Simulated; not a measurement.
# Br4Be2, a composed functional: a self-consistent calculation at fixed positions

Program: an electronic-structure code (development build), plane waves with its own PAW datasets. The cell is strained, with displaced atoms. It was generated, and needn't be a real material.

## Input

Lengths are in Å, energies in eV and positions fractional. Keys for the starting density, mixing and convergence are left out.

```yaml
crystal:
  lattice:
    - [-0.00834, -0.006026, 5.58705]
    - [5.64016, 0.021406, -0.008379]
    - [2.844248, 5.2376, -2.803371]
  atoms:
    - { symbol: Br, position: [0.098274, 0.13361, 0.202379] }
    - { symbol: Br, position: [0.878308, 0.952004, 0.744399] }
    - { symbol: Br, position: [0.428993, 0.327869, 0.741094] }
    - { symbol: Br, position: [0.572722, 0.653851, 0.192785] }
    - { symbol: Be, position: [0.233316, 0.989449, 0.96746] }
    - { symbol: Be, position: [0.747542, 0.998529, 0.044079] }
kpoints:
  mp_grid: { grid: [2, 2, 2], shift: [0, 0, 0] }
magnetization:
  spin_polarized: false
scf:
  occupations: { method: fermi_dirac }
hamiltonian:
  pseudopotentials: { kind: paw }
  xc: { preset: r2scan0, exx: 0.257 }
basis:
  ecutwfc: 500
```

## Result

The hybrid ran on the mesh above. Its free energy and density were then corrected to a 4×4×4 mesh, by adding the change that an r2SCAN run showed between the two meshes.

- Free energy: -11362.1895 eV per cell, -1893.6982 eV per atom (its zero depends on the PAW datasets)
- Valence electrons: 32
- k-points at the start of the run: 8
- Spin: not polarised

Electrons near each atom are the smooth valence density's integral over a sphere (radii in Å: Br 1.40, Be 1.31). The spheres may overlap, only waves up to 11 Å⁻¹ are summed, and the values aren't ionic charges.

| Atom | Electrons |
|---|---|
| Br 1 | 6.18 |
| Br 2 | 6.25 |
| Br 3 | 6.19 |
| Br 4 | 6.19 |
| Be 5 | 2.17 |
| Be 6 | 2.16 |

Long-wave Fourier components of the smooth valence density, as its integral over the cell times exp(-iG·r), in electrons:

| h k l | d, Å | Re | Im |
|---|---|---|---|
| 0 0 1 | 5.224 | 5.23 | 0.66 |
| 0 1 1 | 4.979 | 5.35 | 2.45 |
| 0 1 0 | 4.947 | 5.19 | -2.48 |
| 1 0 -1 | 4.931 | 1.38 | 0.51 |
| 1 0 0 | 4.922 | -1.17 | 0.61 |
| 1 -1 -1 | 3.975 | -1.68 | 1.29 |
| 1 1 0 | 3.963 | 3.50 | -0.49 |
| 1 -1 -2 | 3.174 | -11.8 | 2.69 |
| 1 1 1 | 3.163 | -11.3 | -1.31 |
| 1 -1 0 | 3.153 | 11.0 | 1.72 |
| 1 1 -1 | 3.152 | 11.9 | -3.15 |
| 0 1 2 | 2.973 | -0.92 | 1.55 |
| 1 0 -2 | 2.958 | 0.19 | -0.80 |
| 0 1 -1 | 2.953 | -1.10 | -0.68 |

This state isn't known to be the ground state.
